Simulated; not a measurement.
# F12Na2Mn2Cs4, revPBE: a self-consistent calculation at fixed positions

Program: an electronic-structure code (development build), plane waves with its own PAW datasets. The cell is a slab in vacuum. It was generated, and needn't be a real material.

## Input

Lengths are in Å, energies in eV and positions fractional. Keys for the starting density, mixing and convergence are left out.

```yaml
crystal:
  lattice:
    - [10.539806, 0.0, 0.0]
    - [-1.714807, 5.85642, 0.0]
    - [0.0, 0.0, 21.89773275]
  atoms:
    - { symbol: F, position: [0.30474, 0.157397, 0.41174591] }
    - { symbol: F, position: [0.761328, 0.890241, 0.52813037] }
    - { symbol: F, position: [0.806524, 0.158792, 0.38816804] }
    - { symbol: F, position: [0.270146, 0.901373, 0.50849733] }
    - { symbol: F, position: [0.070845, 0.592539, 0.46028625] }
    - { symbol: F, position: [0.534261, 0.34402, 0.57432873] }
    - { symbol: F, position: [0.552083, 0.564422, 0.47733548] }
    - { symbol: F, position: [0.022385, 0.295014, 0.59873872] }
    - { symbol: F, position: [0.29981, 0.706639, 0.40750282] }
    - { symbol: F, position: [0.770599, 0.453835, 0.52639667] }
    - { symbol: F, position: [0.083447, 0.030708, 0.45627755] }
    - { symbol: F, position: [0.518507, 0.774484, 0.5776163] }
    - { symbol: Na, position: [0.910909, 0.249288, 0.48934175] }
    - { symbol: Na, position: [0.380593, 0.973246, 0.61183196] }
    - { symbol: Mn, position: [0.181388, 0.877109, 0.43252296] }
    - { symbol: Mn, position: [0.649299, 0.608986, 0.54812986] }
    - { symbol: Cs, position: [0.560555, 0.071048, 0.45949939] }
    - { symbol: Cs, position: [0.023061, 0.805857, 0.58331901] }
    - { symbol: Cs, position: [0.834434, 0.70416, 0.40019539] }
    - { symbol: Cs, position: [0.299649, 0.426154, 0.522667] }
kpoints:
  mp_grid: { grid: [2, 3, 1], shift: [0.5, 0.5, 0.0] }
magnetization:
  spin_polarized: false
scf:
  occupations: { method: fermi_dirac }
  lower_state_search: "off"
hamiltonian:
  pseudopotentials: { kind: paw }
  xc: revpbe
efield:
  axis: 3
  dipole_correction: true
  amplitude: -0.038
basis:
  ecutwfc: 420
```

## Result

- Free energy: -43221.4212 eV per cell, -2161.0711 eV per atom (its zero depends on the PAW datasets)
- Energy extrapolated to zero smearing: -43221.0676 eV per cell
- Valence electrons: 168
- k-points at the start of the run: 3
- Spin: not polarised

Electrons near each atom are the smooth valence density's integral over a sphere (radii in Å: F 0.96, Na 1.40, Mn 1.40, Cs 1.40). The spheres may overlap, only waves up to 11 Å⁻¹ are summed, and the values aren't ionic charges.

| Atom | Electrons |
|---|---|
| F 1 | 6.68 |
| F 2 | 6.72 |
| F 3 | 6.66 |
| F 4 | 6.71 |
| F 5 | 6.72 |
| F 6 | 6.74 |
| F 7 | 6.71 |
| F 8 | 6.64 |
| F 9 | 6.66 |
| F 10 | 6.73 |
| F 11 | 6.81 |
| F 12 | 6.70 |
| Na 13 | 8.22 |
| Na 14 | 8.14 |
| Mn 15 | 15.96 |
| Mn 16 | 15.60 |
| Cs 17 | 6.73 |
| Cs 18 | 6.70 |
| Cs 19 | 6.71 |
| Cs 20 | 6.73 |

Long-wave Fourier components of the smooth valence density, as its integral over the cell times exp(-iG·r), in electrons:

| h k l | d, Å | Re | Im |
|---|---|---|---|
| 0 0 1 | 21.898 | -152 | -1.82 |
| 0 0 2 | 10.949 | 109 | 2.71 |
| 1 0 0 | 10.115 | -1.98 | -4.10 |
| 1 0 1 | 9.183 | -2.93 | -6.78 |
| 1 0 -1 | 9.183 | 7.45 | 12.5 |
| 1 0 2 | 7.430 | 9.56 | 17.7 |
| 1 0 -2 | 7.430 | -14.9 | -16.4 |
| 0 0 3 | 7.299 | -55.1 | -2.35 |
| 1 0 3 | 5.919 | -18.7 | -26.5 |
| 1 0 -3 | 5.919 | 23.4 | 14.8 |
| 0 1 0 | 5.856 | 7.29 | 17.8 |
| 1 -1 0 | 5.828 | 0.39 | -17.1 |
| 0 1 1 | 5.658 | -3.93 | -23.5 |
| 0 1 -1 | 5.658 | -5.11 | -9.47 |

This state isn't known to be the ground state.
